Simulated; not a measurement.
# Ti2N2Br2, a composed functional: a self-consistent calculation at fixed positions

Program: an electronic-structure code (development build), plane waves with its own PAW datasets. The cell is strained, with displaced atoms. It was generated, and needn't be a real material.

## Input

Lengths are in Å, energies in eV and positions fractional. Keys for the starting density, mixing and convergence are left out.

```yaml
crystal:
  lattice:
    - [3.825718, 0.004404, -0.115907]
    - [0.003755, 3.369708, -0.02543]
    - [-0.245922, -0.063266, 8.313457]
  atoms:
    - { symbol: Ti, position: [0.995678, 0.486236, 0.099074] }
    - { symbol: Ti, position: [0.494534, 0.992502, 0.93885] }
    - { symbol: "N", position: [0.005018, 0.004071, 0.940639] }
    - { symbol: "N", position: [0.508411, 0.483699, 0.063168] }
    - { symbol: Br, position: [0.017819, 0.016215, 0.329373] }
    - { symbol: Br, position: [0.49503, 0.466671, 0.685563] }
kpoints:
  mp_grid: { grid: [5, 5, 2], shift: [0.5, 0.5, 0.5] }
magnetization:
  spin_polarized: false
scf:
  occupations: { method: fermi_dirac, width: 0.1334 }
  lower_state_search: "off"
hamiltonian:
  pseudopotentials: { kind: paw }
  xc: { exchange: rpw86, correlation: pbe }
basis:
  ecutwfc: 420
```

## Result

- Free energy: -11461.5385 eV per cell, -1910.2564 eV per atom (its zero depends on the PAW datasets)
- Energy extrapolated to zero smearing: -11461.5308 eV per cell
- Valence electrons: 48
- k-points at the start of the run: 25
- Spin: not polarised

Electrons near each atom are the smooth valence density's integral over a sphere (radii in Å: Ti 1.40, N 1.02, Br 1.40). The spheres may overlap, only waves up to 11 Å⁻¹ are summed, and the values aren't ionic charges.

| Atom | Electrons |
|---|---|
| Ti 1 | 11.65 |
| Ti 2 | 11.92 |
| N 3 | 5.01 |
| N 4 | 5.13 |
| Br 5 | 6.12 |
| Br 6 | 6.05 |

Long-wave Fourier components of the smooth valence density, as the integral over the cell of the density times exp(-iG·r), in electrons:

| h k l | d, Å | Re | Im |
|---|---|---|---|
| 0 0 1 | 8.302 | 22.5 | -2.07 |
| 0 0 2 | 4.151 | 9.72 | -1.92 |
| 1 0 0 | 3.821 | -0.03 | -0.52 |
| 1 0 -1 | 3.552 | -1.30 | 11.7 |
| 1 0 1 | 3.394 | -1.02 | -10.6 |
| 0 1 0 | 3.369 | 0.08 | -1.89 |
| 0 1 -1 | 3.139 | 0.95 | -4.53 |
| 0 1 1 | 3.106 | 0.33 | 4.07 |
| 1 0 -2 | 2.899 | -3.08 | 2.96 |
| 0 0 3 | 2.767 | 8.22 | -1.06 |
| 1 0 2 | 2.731 | -1.55 | -2.85 |
| 0 1 -2 | 2.635 | 4.05 | -18.1 |
| 0 1 2 | 2.597 | 1.89 | 18.1 |
| 1 1 0 | 2.529 | -2.69 | -1.21 |

This state isn't known to be the ground state.
